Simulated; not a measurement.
# LuF2, PBE: a self-consistent calculation at fixed positions

Program: an electronic-structure code (development build), plane waves with its own PAW datasets. The cell is a known structure type with other elements put in, then strained and with its atoms displaced. It was generated, and needn't be a real material.

## Input

Lengths are in Å, energies in eV and positions fractional. Keys for the starting density, mixing and convergence are left out.

```yaml
crystal:
  lattice:
    - [0.001329, 2.768455, 2.77053]
    - [2.771834, -0.001936, 2.773795]
    - [2.764134, 2.76402, 0.005764]
  atoms:
    - { symbol: Lu, position: [0.017004, 0.007652, 0.033436] }
    - { symbol: F, position: [0.247644, 0.196098, 0.266519] }
    - { symbol: F, position: [0.697322, 0.745818, 0.765808] }
kpoints:
  mp_grid: { grid: [6, 6, 6], shift: [0.5, 0.5, 0.5] }
magnetization:
  spin_polarized: false
scf:
  occupations: { method: fermi_dirac }
  lower_state_search: "off"
hamiltonian:
  pseudopotentials: { kind: paw }
  xc: pbe
basis:
  ecutwfc: 420
```

## Result

- Free energy: -16352.5566 eV per cell, -5450.8522 eV per atom (its zero depends on the PAW datasets)
- Energy extrapolated to zero smearing: -16352.5169 eV per cell
- Valence electrons: 39
- k-points at the start of the run: 108
- Spin: not polarised

Electrons near each atom are the smooth valence density's integral over a sphere (radii in Å: Lu 1.40, F 0.96). The spheres may overlap, only waves up to 11 Å⁻¹ are summed, and the values aren't ionic charges.

| Atom | Electrons |
|---|---|
| Lu 1 | 22.89 |
| F 2 | 6.75 |
| F 3 | 6.75 |

Long-wave Fourier components of the smooth valence density, as its integral over the cell times exp(-iG·r), in electrons:

| h k l | d, Å | Re | Im |
|---|---|---|---|
| 0 1 0 | 3.201 | 19.4 | -0.55 |
| 1 1 1 | 3.198 | 16.6 | -6.38 |
| 1 0 0 | 3.196 | 15.9 | -2.23 |
| 0 0 1 | 3.189 | 17.3 | -3.69 |
| 1 1 0 | 2.769 | 6.44 | -6.17 |
| 0 1 1 | 2.767 | 5.61 | -5.03 |
| 1 0 1 | 2.767 | 5.33 | -5.85 |
| 1 2 1 | 1.961 | 18.3 | -1.65 |
| 1 -1 0 | 1.959 | 19.7 | -0.78 |
| 2 1 1 | 1.958 | 18.0 | -2.37 |
| 0 1 -1 | 1.956 | 19.6 | 4.16 |
| 1 1 2 | 1.954 | 18.1 | -5.48 |
| 1 0 -1 | 1.954 | 19.6 | 3.37 |
| 2 2 1 | 1.671 | 8.79 | -5.03 |

This state isn't known to be the ground state.
